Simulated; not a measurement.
# SbCu2B2, BLYP: a self-consistent calculation at fixed positions

Program: an electronic-structure code (development build), plane waves with its own PAW datasets. The cell is a known structure type with other elements put in, then strained and with its atoms displaced. It was generated, and needn't be a real material.

## Input

Lengths are in Å, energies in eV and positions fractional. Keys for the starting density, mixing and convergence are left out.

```yaml
crystal:
  lattice:
    - [-0.00187, 3.351051, 0.066133]
    - [3.215288, -0.00187, 0.000769]
    - [1.605346, 1.557463, -5.845166]
  atoms:
    - { symbol: Sb, position: [0.99452, 0.020596, 0.987897] }
    - { symbol: Cu, position: [0.749414, 0.242722, 0.510372] }
    - { symbol: Cu, position: [0.242683, 0.736584, 0.496999] }
    - { symbol: B, position: [0.354496, 0.338796, 0.285706] }
    - { symbol: B, position: [0.62993, 0.622781, 0.710653] }
kpoints:
  mp_grid: { grid: [6, 6, 3], shift: [0.0, 0.0, 0.0] }
magnetization:
  spin_polarized: false
scf:
  occupations: { method: cold, width: 0.1884 }
  lower_state_search: "off"
hamiltonian:
  pseudopotentials: { kind: paw }
  xc: blyp
basis:
  ecutwfc: 420
```

## Result

- Free energy: -20076.6005 eV per cell, -4015.3201 eV per atom (its zero depends on the PAW datasets)
- Energy extrapolated to zero smearing: -20076.5990 eV per cell
- Valence electrons: 59
- k-points at the start of the run: 56
- Spin: not polarised

Electrons near each atom are the smooth valence density's integral over a sphere (radii in Å: Sb 1.40, Cu 1.40, B 1.15). The spheres may overlap, only waves up to 11 Å⁻¹ are summed, and the values aren't ionic charges.

| Atom | Electrons |
|---|---|
| Sb 1 | 12.93 |
| Cu 2 | 19.47 |
| Cu 3 | 19.45 |
| B 4 | 2.71 |
| B 5 | 2.83 |

Long-wave Fourier components of the smooth valence density, as its integral over the cell times exp(-iG·r), in electrons:

| h k l | d, Å | Re | Im |
|---|---|---|---|
| 0 0 1 | 5.875 | -23.5 | 1.76 |
| 1 0 0 | 3.255 | 8.01 | 0.25 |
| 1 0 1 | 3.188 | 5.54 | 0.90 |
| 0 1 0 | 3.102 | 6.60 | -1.41 |
| 0 1 1 | 3.101 | 9.11 | -0.66 |
| 0 0 2 | 2.938 | 34.9 | -0.08 |
| 1 0 -1 | 2.597 | 10.2 | -0.21 |
| 1 0 2 | 2.497 | 11.9 | 1.45 |
| 0 1 -1 | 2.486 | 8.39 | -1.37 |
| 0 1 2 | 2.485 | 6.40 | 0.37 |
| 1 -1 0 | 2.321 | -16.9 | 2.02 |
| 1 1 1 | 2.318 | -16.7 | -1.50 |
| 1 -1 -1 | 2.179 | 30.3 | 0.17 |
| 1 1 0 | 2.177 | 30.2 | 1.49 |

This state isn't known to be the ground state.
